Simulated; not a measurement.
# Ag4Gd2In2, PBE: a self-consistent calculation at fixed positions

Program: an electronic-structure code (development build), plane waves with its own PAW datasets. The cell matches entry 1509805 of the Crystallography Open Database, at 1.043 times its volume per atom.

## Input

Lengths are in Å, energies in eV and positions fractional. Keys for the starting density, mixing and convergence are left out.

```yaml
crystal:
  lattice:
    - [3.53208242, 3.53208242, 7.06416485]
    - [7.06416485, 3.53208242, 3.53208242]
    - [3.53208242, 7.06416485, 3.53208242]
  atoms:
    - { symbol: Ag, position: [0.125, 0.125, 0.125] }
    - { symbol: Ag, position: [0.625, 0.625, 0.625] }
    - { symbol: Ag, position: [0.375, 0.375, 0.375] }
    - { symbol: Ag, position: [0.875, 0.875, 0.875] }
    - { symbol: Gd, position: [0.0, 0.0, 0.0] }
    - { symbol: Gd, position: [0.5, 0.5, 0.5] }
    - { symbol: In, position: [0.25, 0.25, 0.25] }
    - { symbol: In, position: [0.75, 0.75, 0.75] }
kpoints:
  mp_grid: { grid: [4, 4, 4], shift: [0.5, 0.5, 0.5] }
magnetization:
  spin_polarized: true
scf:
  occupations: { method: fermi_dirac }
hamiltonian:
  pseudopotentials: { kind: paw }
  xc: pbe
basis:
  ecutwfc: 420
```

## Result

- Free energy: -60225.2389 eV per cell, -7528.1549 eV per atom (its zero depends on the PAW datasets)
- Energy extrapolated to zero smearing: -60225.1569 eV per cell
- Valence electrons: 138
- k-points at the start of the run: 32 (the crystal's symmetry wasn't imposed)
- Spin: collinear
- Total spin moment of the cell: about 0.0 μB

Electrons near each atom are the smooth valence density's integral over a sphere (radii in Å: Ag 1.40, Gd 1.40, In 1.40). The spheres may overlap, only waves up to 11 Å⁻¹ are summed, and the values aren't ionic charges. The spin moments are the program's own, from other spheres that don't overlap.

| Atom | Electrons | Spin moment, μB |
|---|---|---|
| Ag 1 | 18.09 | -0.01 |
| Ag 2 | 18.09 | 0.01 |
| Ag 3 | 18.09 | 0.01 |
| Ag 4 | 18.09 | -0.01 |
| Gd 5 | 15.71 | 7.00 |
| Gd 6 | 15.71 | -7.00 |
| In 7 | 11.44 | 0.00 |
| In 8 | 11.44 | 0.00 |

Long-wave Fourier components of the smooth valence density, as its integral over the cell times exp(-iG·r), in electrons:

| h k l | d, Å | Re | Im |
|---|---|---|---|
| 0 1 1 | 4.079 | 6.90 | 0.00 |
| 1 0 1 | 4.079 | 6.90 | 0.00 |
| 1 1 0 | 4.079 | 6.90 | 0.00 |
| 2 2 2 | 4.079 | 6.90 | 0.00 |
| 2 1 1 | 3.532 | -15.4 | 0.00 |
| 1 1 2 | 3.532 | -15.4 | 0.00 |
| 1 2 1 | 3.532 | -15.4 | 0.00 |
| 1 0 -1 | 2.498 | 73.0 | 0.00 |
| 1 -1 0 | 2.498 | 73.0 | 0.00 |
| 0 1 -1 | 2.498 | 73.0 | 0.00 |
| 3 3 2 | 2.498 | 73.0 | 0.00 |
| 3 2 3 | 2.498 | 73.0 | 0.00 |
| 2 3 3 | 2.498 | 73.0 | 0.00 |
| 2 0 0 | 2.130 | 4.03 | 0.00 |

This state isn't known to be the ground state.
